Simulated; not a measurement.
# Sc4Si8Rh4, PBE: a self-consistent calculation at fixed positions

Program: an electronic-structure code (development build), plane waves with its own PAW datasets. The cell is strained, with displaced atoms. It was generated, and needn't be a real material.

## Input

Lengths are in Å, energies in eV and positions fractional. Keys for the starting density, mixing and convergence are left out.

```yaml
crystal:
  lattice:
    - [6.389114, -0.002855, -0.001101]
    - [-0.001826, 4.077863, -0.003177]
    - [-0.001665, -0.007512, 9.613825]
  atoms:
    - { symbol: Sc, position: [0.227777, 0.267547, 0.317174] }
    - { symbol: Sc, position: [0.256081, 0.746561, 0.819802] }
    - { symbol: Sc, position: [0.739846, 0.246411, 0.18231] }
    - { symbol: Sc, position: [0.766196, 0.770041, 0.680304] }
    - { symbol: Si, position: [0.236314, 0.240797, 0.032153] }
    - { symbol: Si, position: [0.274964, 0.725487, 0.534191] }
    - { symbol: Si, position: [0.733358, 0.238788, 0.473073] }
    - { symbol: Si, position: [0.761506, 0.748505, 0.973112] }
    - { symbol: Rh, position: [0.575798, 0.260766, 0.902695] }
    - { symbol: Rh, position: [0.919886, 0.75992, 0.410369] }
    - { symbol: Rh, position: [0.093564, 0.256133, 0.601045] }
    - { symbol: Rh, position: [0.410729, 0.751906, 0.100449] }
    - { symbol: Si, position: [0.951944, 0.232151, 0.846005] }
    - { symbol: Si, position: [0.553118, 0.740624, 0.332931] }
    - { symbol: Si, position: [0.456368, 0.23544, 0.658755] }
    - { symbol: Si, position: [0.042974, 0.748788, 0.159924] }
kpoints:
  mp_grid: { grid: [3, 5, 2], shift: [0.0, 0.0, 0.5] }
magnetization:
  spin_polarized: false
scf:
  occupations: { method: fermi_dirac }
  lower_state_search: "off"
hamiltonian:
  pseudopotentials: { kind: paw }
  xc: pbe
basis:
  ecutwfc: 420
```

## Result

- Free energy: -39255.6050 eV per cell, -2453.4753 eV per atom (its zero depends on the PAW datasets)
- Energy extrapolated to zero smearing: -39255.5601 eV per cell
- Valence electrons: 144
- k-points at the start of the run: 15
- Spin: not polarised

Electrons near each atom are the smooth valence density's integral over a sphere (radii in Å: Sc 1.40, Si 1.40, Rh 1.40). The spheres may overlap, only waves up to 11 Å⁻¹ are summed, and the values aren't ionic charges.

| Atom | Electrons |
|---|---|
| Sc 1 | 9.65 |
| Sc 2 | 9.65 |
| Sc 3 | 9.67 |
| Sc 4 | 9.66 |
| Si 5 | 3.69 |
| Si 6 | 3.65 |
| Si 7 | 3.62 |
| Si 8 | 3.61 |
| Rh 9 | 16.56 |
| Rh 10 | 16.56 |
| Rh 11 | 16.59 |
| Rh 12 | 16.62 |
| Si 13 | 3.55 |
| Si 14 | 3.57 |
| Si 15 | 3.64 |
| Si 16 | 3.59 |

Long-wave Fourier components of the smooth valence density, as its integral over the cell times exp(-iG·r), in electrons:

| h k l | d, Å | Re | Im |
|---|---|---|---|
| 0 0 1 | 9.614 | -0.13 | 0.45 |
| 1 0 0 | 6.389 | 0.62 | -1.91 |
| 1 0 -1 | 5.322 | -36.1 | -0.49 |
| 1 0 1 | 5.320 | -35.4 | -0.47 |
| 0 0 2 | 4.807 | 1.80 | -1.36 |
| 0 1 0 | 4.078 | -0.07 | -0.01 |
| 1 0 -2 | 3.842 | 6.01 | 0.43 |
| 1 0 2 | 3.841 | -5.68 | 0.64 |
| 0 1 -1 | 3.756 | -6.89 | -0.92 |
| 0 1 1 | 3.752 | 5.67 | -0.23 |
| 1 -1 0 | 3.439 | 1.45 | 1.55 |
| 1 1 0 | 3.436 | 0.52 | 3.24 |
| 1 -1 1 | 3.239 | -24.0 | -0.24 |
| 1 1 -1 | 3.237 | 27.5 | -0.76 |

This state isn't known to be the ground state.
